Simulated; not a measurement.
# Cl8Nb2, PBE: a self-consistent calculation at fixed positions

Program: an electronic-structure code (development build), plane waves with its own PAW datasets. The cell is strained, with displaced atoms. It was generated, and needn't be a real material.

## Input

Lengths are in Å, energies in eV and positions fractional. Keys for the starting density, mixing and convergence are left out.

```yaml
crystal:
  lattice:
    - [-0.075518, 6.674576, 0.036405]
    - [3.919268, -3.357092, 4.352579]
    - [4.186469, 3.266997, -4.396179]
  atoms:
    - { symbol: Cl, position: [0.648883, 0.176099, 0.860349] }
    - { symbol: Cl, position: [0.33509, 0.80627, 0.149206] }
    - { symbol: Cl, position: [0.278619, 0.763725, 0.688576] }
    - { symbol: Cl, position: [0.244703, 0.260732, 0.298669] }
    - { symbol: Cl, position: [0.723339, 0.258829, 0.312367] }
    - { symbol: Cl, position: [0.782875, 0.75296, 0.700947] }
    - { symbol: Cl, position: [0.209596, 0.239076, 0.814769] }
    - { symbol: Cl, position: [0.788116, 0.761556, 0.180485] }
    - { symbol: Nb, position: [0.209607, 0.986352, 0.001307] }
    - { symbol: Nb, position: [0.775103, 0.987918, 0.981769] }
kpoints:
  mp_grid: { grid: [4, 3, 3], shift: [0.5, 0.0, 0.5] }
magnetization:
  spin_polarized: false
scf:
  occupations: { method: fermi_dirac }
  lower_state_search: "off"
hamiltonian:
  pseudopotentials: { kind: paw }
  xc: pbe
basis:
  ecutwfc: 420
```

## Result

- Free energy: -17751.8914 eV per cell, -1775.1891 eV per atom (its zero depends on the PAW datasets)
- Energy extrapolated to zero smearing: -17751.8873 eV per cell
- Valence electrons: 82
- k-points at the start of the run: 18
- Spin: not polarised

Electrons near each atom are the smooth valence density's integral over a sphere (radii in Å: Cl 1.28, Nb 1.40). The spheres may overlap, only waves up to 11 Å⁻¹ are summed, and the values aren't ionic charges.

| Atom | Electrons |
|---|---|
| Cl 1 | 6.42 |
| Cl 2 | 6.37 |
| Cl 3 | 6.29 |
| Cl 4 | 6.23 |
| Cl 5 | 6.21 |
| Cl 6 | 6.37 |
| Cl 7 | 6.31 |
| Cl 8 | 6.36 |
| Nb 9 | 11.69 |
| Nb 10 | 11.79 |

Long-wave Fourier components of the smooth valence density, as the integral over the cell of the density times exp(-iG·r), in electrons:

| h k l | d, Å | Re | Im |
|---|---|---|---|
| 0 0 1 | 6.088 | 25.3 | 0.87 |
| 0 1 0 | 5.826 | 26.3 | 1.75 |
| 1 0 0 | 5.341 | 0.11 | -0.20 |
| 1 -1 1 | 5.286 | 1.10 | 0.57 |
| 1 -1 0 | 5.206 | 3.89 | -1.15 |
| 1 0 1 | 5.095 | 2.73 | 1.13 |
| 0 1 -1 | 4.391 | 23.7 | -0.78 |
| 0 1 1 | 4.048 | 17.2 | 3.89 |
| 1 0 -1 | 3.419 | 0.71 | -0.41 |
| 1 -1 2 | 3.359 | -2.41 | 0.33 |
| 2 -1 1 | 3.337 | -13.8 | -0.02 |
| 1 -2 1 | 3.297 | -0.35 | -1.76 |
| 1 -1 -1 | 3.297 | 3.16 | -0.08 |
| 1 1 0 | 3.294 | -0.16 | 1.24 |

This state isn't known to be the ground state.
